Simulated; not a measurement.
# Sc4Co4, PBE: a self-consistent calculation at fixed positions

Program: an electronic-structure code (development build), plane waves with its own PAW datasets. The cell is disordered. It was generated, and needn't be a real material.

## Input

Lengths are in Å, energies in eV and positions fractional. Keys for the starting density, mixing and convergence are left out.

```yaml
crystal:
  lattice:
    - [5.393921, -0.017327, -0.180281]
    - [0.374987, 4.576866, 0.246581]
    - [0.311723, -0.270117, 4.873643]
  atoms:
    - { symbol: Sc, position: [0.597708, 0.900886, 0.365326] }
    - { symbol: Sc, position: [0.259985, 0.200225, 0.702978] }
    - { symbol: Sc, position: [0.829713, 0.880395, 0.86374] }
    - { symbol: Sc, position: [0.786908, 0.384666, 0.570718] }
    - { symbol: Co, position: [0.940594, 0.376933, 0.05362] }
    - { symbol: Co, position: [0.061417, 0.972029, 0.308203] }
    - { symbol: Co, position: [0.273271, 0.69797, 0.893887] }
    - { symbol: Co, position: [0.335505, 0.322303, 0.186378] }
kpoints:
  mp_grid: { grid: [4, 4, 4], shift: [0.0, 0.5, 0.0] }
magnetization:
  spin_polarized: false
scf:
  occupations: { method: fermi_dirac }
  lower_state_search: "off"
hamiltonian:
  pseudopotentials: { kind: paw }
  xc: pbe
basis:
  ecutwfc: 420
```

## Result

- Free energy: -29044.7297 eV per cell, -3630.5912 eV per atom (its zero depends on the PAW datasets)
- Energy extrapolated to zero smearing: -29044.5598 eV per cell
- Valence electrons: 112
- k-points at the start of the run: 32
- Spin: not polarised

Electrons near each atom are the smooth valence density's integral over a sphere (radii in Å: Sc 1.40, Co 1.39). The spheres may overlap, only waves up to 11 Å⁻¹ are summed, and the values aren't ionic charges.

| Atom | Electrons |
|---|---|
| Sc 1 | 9.94 |
| Sc 2 | 10.15 |
| Sc 3 | 10.05 |
| Sc 4 | 9.96 |
| Co 5 | 17.06 |
| Co 6 | 16.91 |
| Co 7 | 16.81 |
| Co 8 | 16.92 |

Long-wave Fourier components of the smooth valence density, as its integral over the cell times exp(-iG·r), in electrons:

| h k l | d, Å | Re | Im |
|---|---|---|---|
| 1 0 0 | 5.379 | 17.0 | -15.7 |
| 0 0 1 | 4.889 | 16.1 | -11.5 |
| 0 1 0 | 4.585 | 2.07 | -10.0 |
| 1 0 1 | 3.674 | 4.85 | -15.0 |
| 1 1 0 | 3.629 | 1.02 | -2.62 |
| 1 0 -1 | 3.564 | 11.4 | -8.08 |
| 1 -1 0 | 3.365 | 5.53 | 5.25 |
| 0 1 1 | 3.347 | -27.7 | -4.80 |
| 0 1 -1 | 3.342 | -3.72 | 9.07 |
| 1 1 1 | 2.945 | 1.26 | 8.54 |
| 1 1 -1 | 2.884 | -1.36 | 2.08 |
| 1 -1 1 | 2.795 | -12.7 | -2.93 |
| 1 -1 -1 | 2.749 | -7.68 | 26.5 |
| 2 0 0 | 2.689 | -11.7 | 16.5 |

This state isn't known to be the ground state.
